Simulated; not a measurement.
# Pt, PBE with spin-orbit coupling: a self-consistent calculation at fixed positions

Program: an electronic-structure code (development build), plane waves with its own PAW datasets. The cell is a known structure type with other elements put in, at an estimated volume. It was generated, and needn't be a real material.

## Input

Lengths are in Å, energies in eV and positions fractional. Keys for the starting density, mixing and convergence are left out.

```yaml
crystal:
  lattice:
    - [0.0, 1.932275, 1.932275]
    - [1.932275, 0.0, 1.932275]
    - [1.932275, 1.932275, 0.0]
  atoms:
    - { symbol: Pt, position: [0.0, 0.0, 0.0] }
kpoints:
  mp_grid: { grid: [8, 8, 8], shift: [0.0, 0.0, 0.0] }
magnetization:
  noncollinear: true
  spin_orbit: true
scf:
  occupations: { method: fermi_dirac }
hamiltonian:
  pseudopotentials: { kind: paw_fr }
  xc: pbe
basis:
  ecutwfc: 420
```

## Result

- Free energy: -12557.5738 eV per cell, -12557.5738 eV per atom (its zero depends on the PAW datasets)
- Energy extrapolated to zero smearing: -12557.5449 eV per cell
- Valence electrons: 18
- k-points at the start of the run: 29
- Spin: spinor wavefunctions, with every site's spin moment under 0.01 μB

Electrons near each atom are the smooth valence density's integral over a sphere (radii in Å: Pt 1.40). The spheres may overlap, only waves up to 11 Å⁻¹ are summed, and the values aren't ionic charges.

| Atom | Electrons |
|---|---|
| Pt 1 | 17.21 |

Long-wave Fourier components of the smooth valence density, as its integral over the cell times exp(-iG·r), in electrons:

| h k l | d, Å | Re | Im |
|---|---|---|---|
| 0 1 0 | 2.231 | 7.58 | 0.00 |
| 1 0 0 | 2.231 | 7.58 | 0.00 |
| 0 0 1 | 2.231 | 7.58 | 0.00 |
| 1 1 1 | 2.231 | 7.58 | 0.00 |
| 0 1 1 | 1.932 | 5.97 | 0.00 |
| 1 0 1 | 1.932 | 5.97 | 0.00 |
| 1 1 0 | 1.932 | 5.97 | 0.00 |
| 1 -1 0 | 1.366 | 2.49 | 0.00 |
| 0 1 -1 | 1.366 | 2.49 | 0.00 |
| 1 0 -1 | 1.366 | 2.49 | 0.00 |
| 1 2 1 | 1.366 | 2.49 | 0.00 |
| 2 1 1 | 1.366 | 2.49 | 0.00 |
| 1 1 2 | 1.366 | 2.49 | 0.00 |
| 0 1 2 | 1.165 | 1.29 | 0.00 |

This state isn't known to be the ground state.
